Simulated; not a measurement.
# Ru2GdSi2, a composed functional: a self-consistent calculation at fixed positions

Program: an electronic-structure code (development build), plane waves with its own PAW datasets. The cell is a crystal's, with a point defect. It was generated, and needn't be a real material.

## Input

Lengths are in Å, energies in eV and positions fractional. Keys for the starting density, mixing and convergence are left out.

```yaml
crystal:
  lattice:
    - [-0.116265, 4.192583, -0.061458]
    - [4.156822, -0.116265, -0.085518]
    - [2.12538, 2.113691, -5.156311]
  atoms:
    - { symbol: Ru, position: [0.013847, 0.997235, 0.997676] }
    - { symbol: Ru, position: [0.748505, 0.260563, 0.506899] }
    - { symbol: Gd, position: [0.255351, 0.751367, 0.515016] }
    - { symbol: Si, position: [0.376977, 0.367243, 0.251923] }
    - { symbol: Si, position: [0.639608, 0.621013, 0.754294] }
kpoints:
  mp_grid: { grid: [5, 5, 4], shift: [0.5, 0.5, 0.0] }
magnetization:
  spin_polarized: false
scf:
  occupations: { method: fermi_dirac }
  lower_state_search: "off"
hamiltonian:
  pseudopotentials: { kind: paw }
  xc: { exchange: { pbe: 0.24, b88: 0.76 }, correlation: lyp }
basis:
  ecutwfc: 420
```

## Result

- Free energy: -22390.5200 eV per cell, -4478.1040 eV per atom (its zero depends on the PAW datasets)
- Energy extrapolated to zero smearing: -22390.1920 eV per cell
- Valence electrons: 58
- k-points at the start of the run: 51
- Spin: not polarised

Electrons near each atom are the smooth valence density's integral over a sphere (radii in Å: Ru 1.40, Gd 1.40, Si 1.40). The spheres may overlap, only waves up to 11 Å⁻¹ are summed, and the values aren't ionic charges.

| Atom | Electrons |
|---|---|
| Ru 1 | 14.66 |
| Ru 2 | 15.34 |
| Gd 3 | 16.52 |
| Si 4 | 3.70 |
| Si 5 | 3.80 |

Long-wave Fourier components of the smooth valence density, as its integral over the cell times exp(-iG·r), in electrons:

| h k l | d, Å | Re | Im |
|---|---|---|---|
| 0 0 1 | 5.078 | -14.5 | 2.15 |
| 1 0 1 | 3.914 | 10.1 | 0.29 |
| 0 1 1 | 3.899 | 8.94 | -0.71 |
| 1 0 0 | 3.828 | 8.55 | -1.89 |
| 0 1 0 | 3.785 | 8.35 | 1.12 |
| 1 -1 0 | 3.034 | -8.47 | -1.74 |
| 1 1 1 | 2.867 | -8.11 | 1.75 |
| 0 1 2 | 2.679 | 10.3 | 1.19 |
| 1 0 2 | 2.673 | 8.25 | -1.24 |
| 1 -1 -1 | 2.614 | 25.7 | 0.66 |
| 1 -1 1 | 2.595 | 25.6 | -1.54 |
| 1 0 -1 | 2.593 | 9.19 | -0.04 |
| 0 1 -1 | 2.570 | 10.2 | -0.73 |
| 1 1 2 | 2.553 | 25.0 | -3.57 |

This state isn't known to be the ground state.
